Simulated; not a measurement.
# Ba2LiMnF6, r2SCAN +U: a self-consistent calculation at fixed positions

Program: an electronic-structure code (development build), plane waves with its own PAW datasets. The cell is a known structure type with other elements put in, then strained and with its atoms displaced. It was generated, and needn't be a real material.

## Input

Lengths are in Å, energies in eV and positions fractional. Keys for the starting density, mixing and convergence are left out.

```yaml
crystal:
  lattice:
    - [0.019062, 3.967208, 3.877121]
    - [3.916005, 0.029861, 3.866322]
    - [3.912399, 3.952802, 0.033467]
  atoms:
    - { symbol: Ba, position: [0.233992, 0.293588, 0.233273] }
    - { symbol: Ba, position: [0.779554, 0.763586, 0.710435] }
    - { symbol: Li, position: [0.481817, 0.470427, 0.505844] }
    - { symbol: Mn, position: [0.006336, 0.033619, 0.984441], spin: 4.5 }
    - { symbol: F, position: [0.741116, 0.256396, 0.257063] }
    - { symbol: F, position: [0.256099, 0.752045, 0.243908] }
    - { symbol: F, position: [0.265198, 0.753461, 0.764668] }
    - { symbol: F, position: [0.737517, 0.26369, 0.762593] }
    - { symbol: F, position: [0.261479, 0.218691, 0.798988] }
    - { symbol: F, position: [0.73495, 0.766261, 0.23577] }
kpoints:
  mp_grid: { grid: [4, 4, 4], shift: [0.5, 0.5, 0.5] }
magnetization:
  spin_polarized: true
scf:
  occupations: { method: fermi_dirac, width: 0.071 }
hamiltonian:
  pseudopotentials: { kind: paw }
  xc: r2scan
  hubbard:
    projectors: all-electron-ortho-atomic
    sites:
      - { species: Mn, l: d, u_eff: 3.96 }
      - { species: F, l: p, u_eff: 0.0 }
    v: [{ species: [Mn, F], l: [d, p], v: 1.16, r_cut: 2.067 }]
basis:
  ecutwfc: 500
```

## Result

- Free energy: -20908.4240 eV per cell, -2090.8424 eV per atom (its zero depends on the PAW datasets)
- Energy extrapolated to zero smearing: -20908.4078 eV per cell
- Valence electrons: 80
- k-points at the start of the run: 32
- Spin: collinear
- Total spin moment of the cell: about 4.8 μB

Electrons near each atom are the smooth valence density's integral over a sphere (radii in Å: Ba 1.40, Li 1.40, Mn 1.40, F 0.96). The spheres may overlap, only waves up to 11 Å⁻¹ are summed, and the values aren't ionic charges. The spin moments are the program's own, from other spheres that don't overlap.

| Atom | Electrons | Spin moment, μB |
|---|---|---|
| Ba 1 | 7.53 | -0.01 |
| Ba 2 | 7.52 | -0.01 |
| Li 3 | 4.12 | 0.01 |
| Mn 4 | 15.63 | 3.68 |
| F 5 | 6.83 | 0.05 |
| F 6 | 6.81 | 0.04 |
| F 7 | 6.81 | 0.05 |
| F 8 | 6.81 | 0.05 |
| F 9 | 6.91 | 0.07 |
| F 10 | 6.78 | 0.03 |

Long-wave Fourier components of the smooth valence density, as its integral over the cell times exp(-iG·r), in electrons:

| h k l | d, Å | Re | Im |
|---|---|---|---|
| 1 1 1 | 4.536 | 10.3 | -2.50 |
| 1 0 0 | 4.507 | 9.04 | -0.79 |
| 0 1 0 | 4.490 | 10.0 | -2.63 |
| 0 0 1 | 4.484 | 12.7 | 0.79 |
| 1 0 1 | 3.945 | 15.2 | -2.75 |
| 0 1 1 | 3.905 | 15.8 | -1.37 |
| 1 1 0 | 3.855 | 15.7 | -1.76 |
| 1 1 2 | 2.780 | 6.53 | 1.74 |
| 2 1 1 | 2.773 | 6.63 | -2.48 |
| 1 -1 0 | 2.770 | 6.44 | 1.12 |
| 1 2 1 | 2.751 | 5.91 | -3.44 |
| 0 1 -1 | 2.741 | 6.69 | -5.42 |
| 1 0 -1 | 2.735 | 6.49 | -3.63 |
| 2 1 2 | 2.383 | 5.14 | -1.17 |

This state isn't known to be the ground state.
